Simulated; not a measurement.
# EuCl3Rb, r2SCAN: a self-consistent calculation at fixed positions

Program: an electronic-structure code (development build), plane waves with its own PAW datasets. The cell is a known structure type with other elements put in, at an estimated volume. It was generated, and needn't be a real material.

## Input

Lengths are in Å, energies in eV and positions fractional. Keys for the starting density, mixing and convergence are left out.

```yaml
crystal:
  lattice:
    - [5.75597611, 0.0, 0.0]
    - [0.0, 5.75597611, 0.0]
    - [0.0, 0.0, 5.75597611]
  atoms:
    - { symbol: Eu, position: [0.0, 0.0, 0.0], spin: 7.0 }
    - { symbol: Cl, position: [0.5, 0.0, 0.0] }
    - { symbol: Cl, position: [0.0, 0.5, 0.0] }
    - { symbol: Cl, position: [0.0, 0.0, 0.5] }
    - { symbol: Rb, position: [0.5, 0.5, 0.5] }
kpoints:
  mp_grid: { grid: [3, 3, 3], shift: [0.5, 0.5, 0.5] }
magnetization:
  spin_polarized: true
scf:
  occupations: { method: fermi_dirac }
hamiltonian:
  pseudopotentials: { kind: paw }
  xc: r2scan
basis:
  ecutwfc: 500
```

## Result

- Free energy: -15321.1959 eV per cell, -3064.2392 eV per atom (its zero depends on the PAW datasets)
- Energy extrapolated to zero smearing: -15321.1953 eV per cell
- Valence electrons: 47
- k-points at the start of the run: 4
- Spin: collinear
- Total spin moment of the cell: about 7.0 μB

Electrons near each atom are the smooth valence density's integral over a sphere (radii in Å: Eu 1.40, Cl 1.28, Rb 1.40). The spheres may overlap, only waves up to 11 Å⁻¹ are summed, and the values aren't ionic charges. The spin moments are the program's own, from other spheres that don't overlap.

| Atom | Electrons | Spin moment, μB |
|---|---|---|
| Eu 1 | 14.81 | 6.87 |
| Cl 2 | 6.24 | -0.01 |
| Cl 3 | 6.24 | -0.01 |
| Cl 4 | 6.24 | -0.01 |
| Rb 5 | 7.41 | 0.00 |

Long-wave Fourier components of the smooth valence density, as its integral over the cell times exp(-iG·r), in electrons:

| h k l | d, Å | Re | Im |
|---|---|---|---|
| 0 0 1 | 5.756 | 13.1 | 0.00 |
| 0 1 0 | 5.756 | 13.1 | 0.00 |
| 1 0 0 | 5.756 | 13.1 | 0.00 |
| 0 1 1 | 4.070 | 12.7 | 0.00 |
| 0 1 -1 | 4.070 | 12.7 | 0.00 |
| 1 0 1 | 4.070 | 12.7 | 0.00 |
| 1 0 -1 | 4.070 | 12.7 | 0.00 |
| 1 1 0 | 4.070 | 12.7 | 0.00 |
| 1 -1 0 | 4.070 | 12.7 | 0.00 |
| 1 1 1 | 3.323 | -6.22 | 0.00 |
| 1 1 -1 | 3.323 | -6.22 | 0.00 |
| 1 -1 1 | 3.323 | -6.22 | 0.00 |
| 1 -1 -1 | 3.323 | -6.22 | 0.00 |
| 0 0 2 | 2.878 | 23.5 | 0.00 |

This state isn't known to be the ground state.
